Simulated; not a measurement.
# SrSnHGa, a composed functional: a self-consistent calculation at fixed positions

Program: an electronic-structure code (development build), plane waves with its own PAW datasets. The cell is strained, with displaced atoms. It was generated, and needn't be a real material.

## Input

Lengths are in Å, energies in eV and positions fractional. Keys for the starting density, mixing and convergence are left out.

```yaml
crystal:
  lattice:
    - [4.611497, 0.107037, 0.032689]
    - [-2.213052, 3.948273, -0.089444]
    - [0.037854, -0.097745, 5.163345]
  atoms:
    - { symbol: Sr, position: [0.005773, 0.003047, 0.008604] }
    - { symbol: Sn, position: [0.330974, 0.670705, 0.460304] }
    - { symbol: H, position: [0.661522, 0.328405, 0.942262] }
    - { symbol: Ga, position: [0.679874, 0.328575, 0.600875] }
kpoints:
  mp_grid: { grid: [3, 3, 2], shift: [0, 0, 0] }
magnetization:
  spin_polarized: false
scf:
  occupations: { method: fermi_dirac }
hamiltonian:
  pseudopotentials: { kind: paw }
  xc: { exchange: pbesol, correlation: pbesol, exx: { coeff: 0.292 } }
basis:
  ecutwfc: 420
```

## Result

The hybrid ran on the mesh above. Its free energy and density were then corrected to a 5×5×4 mesh, by adding the change that a PBEsol run showed between the two meshes.

- Free energy: -13265.2433 eV per cell, -3316.3108 eV per atom (its zero depends on the PAW datasets)
- Valence electrons: 38
- k-points at the start of the run: 10
- Spin: not polarised

Electrons near each atom are the smooth valence density's integral over a sphere (radii in Å: Sr 1.40, Sn 1.40, H 0.66, Ga 1.40). The spheres may overlap, only waves up to 11 Å⁻¹ are summed, and the values aren't ionic charges.

| Atom | Electrons |
|---|---|
| Sr 1 | 7.94 |
| Sn 2 | 12.29 |
| H 3 | 0.64 |
| Ga 4 | 11.98 |

Long-wave Fourier components of the smooth valence density, as its integral over the cell times exp(-iG·r), in electrons:

| h k l | d, Å | Re | Im |
|---|---|---|---|
| 0 0 1 | 5.160 | -12.0 | 3.77 |
| 1 0 0 | 4.075 | -3.81 | 0.97 |
| 0 1 0 | 3.996 | -4.17 | -1.07 |
| 1 -1 0 | 3.913 | -5.93 | -0.64 |
| 0 1 -1 | 3.219 | 5.17 | 0.59 |
| 1 0 -1 | 3.206 | 19.1 | 2.58 |
| 1 0 1 | 3.190 | 4.64 | -0.87 |
| 1 -1 1 | 3.167 | 19.9 | -4.13 |
| 0 1 1 | 3.103 | 18.7 | -3.21 |
| 1 -1 -1 | 3.071 | 6.67 | 0.99 |
| 0 0 2 | 2.580 | 12.9 | -4.60 |
| 1 1 0 | 2.355 | 17.9 | -0.62 |
| 2 -1 0 | 2.304 | 17.4 | -1.30 |
| 1 -2 0 | 2.261 | 17.0 | -0.69 |

This state isn't known to be the ground state.
